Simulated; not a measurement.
# H2Y2C, r2SCAN: a self-consistent calculation at fixed positions

Program: an electronic-structure code (development build), plane waves with its own PAW datasets. The cell matches entry 1531885 of the Crystallography Open Database, at 0.989 times its volume per atom.

## Input

Lengths are in Å, energies in eV and positions fractional. Keys for the starting density, mixing and convergence are left out.

```yaml
crystal:
  lattice:
    - [1.820973, 3.154015, 0.0]
    - [-1.820973, 3.154015, 0.0]
    - [0.0, 0.0, 5.974899]
  atoms:
    - { symbol: H, position: [0.3333, 0.3334, 0.607] }
    - { symbol: H, position: [0.6667, 0.6666, 0.393] }
    - { symbol: "Y", position: [0.3333, 0.3334, 0.2265] }
    - { symbol: "Y", position: [0.6667, 0.6666, 0.7735] }
    - { symbol: C, position: [0.0, 0.0, 0.0] }
kpoints:
  mp_grid: { grid: [6, 6, 3], shift: [0.0, 0.0, 0.5] }
magnetization:
  spin_polarized: false
scf:
  occupations: { method: fermi_dirac }
  lower_state_search: "off"
hamiltonian:
  pseudopotentials: { kind: paw }
  xc: r2scan
basis:
  ecutwfc: 500
```

## Result

- Free energy: -8006.4344 eV per cell, -1601.2869 eV per atom (its zero depends on the PAW datasets)
- Energy extrapolated to zero smearing: -8006.4286 eV per cell
- Valence electrons: 28
- k-points at the start of the run: 34
- Spin: not polarised

Electrons near each atom are the smooth valence density's integral over a sphere (radii in Å: H 0.66, Y 1.40, C 1.06). The spheres may overlap, only waves up to 11 Å⁻¹ are summed, and the values aren't ionic charges.

| Atom | Electrons |
|---|---|
| H 1 | 0.70 |
| H 2 | 0.70 |
| Y 3 | 8.94 |
| Y 4 | 8.94 |
| C 5 | 3.72 |

Long-wave Fourier components of the smooth valence density, as its integral over the cell times exp(-iG·r), in electrons:

| h k l | d, Å | Re | Im |
|---|---|---|---|
| 0 0 1 | 5.975 | 4.90 | 0.00 |
| 0 1 0 | 3.154 | -3.76 | 0.00 |
| 1 0 0 | 3.154 | -3.75 | 0.00 |
| 1 1 0 | 3.154 | -3.75 | 0.00 |
| 0 0 2 | 2.987 | -7.18 | 0.00 |
| 0 1 1 | 2.789 | -5.27 | 0.00 |
| 0 1 -1 | 2.789 | 9.71 | 0.00 |
| 1 1 1 | 2.789 | 9.71 | 0.00 |
| 1 1 -1 | 2.789 | -5.27 | 0.00 |
| 1 0 1 | 2.789 | -5.27 | 0.00 |
| 1 0 -1 | 2.789 | 9.71 | 0.00 |
| 0 1 2 | 2.169 | 1.84 | 0.00 |
| 0 1 -2 | 2.169 | 7.07 | 0.00 |
| 1 0 2 | 2.169 | 1.84 | 0.00 |

This state isn't known to be the ground state.
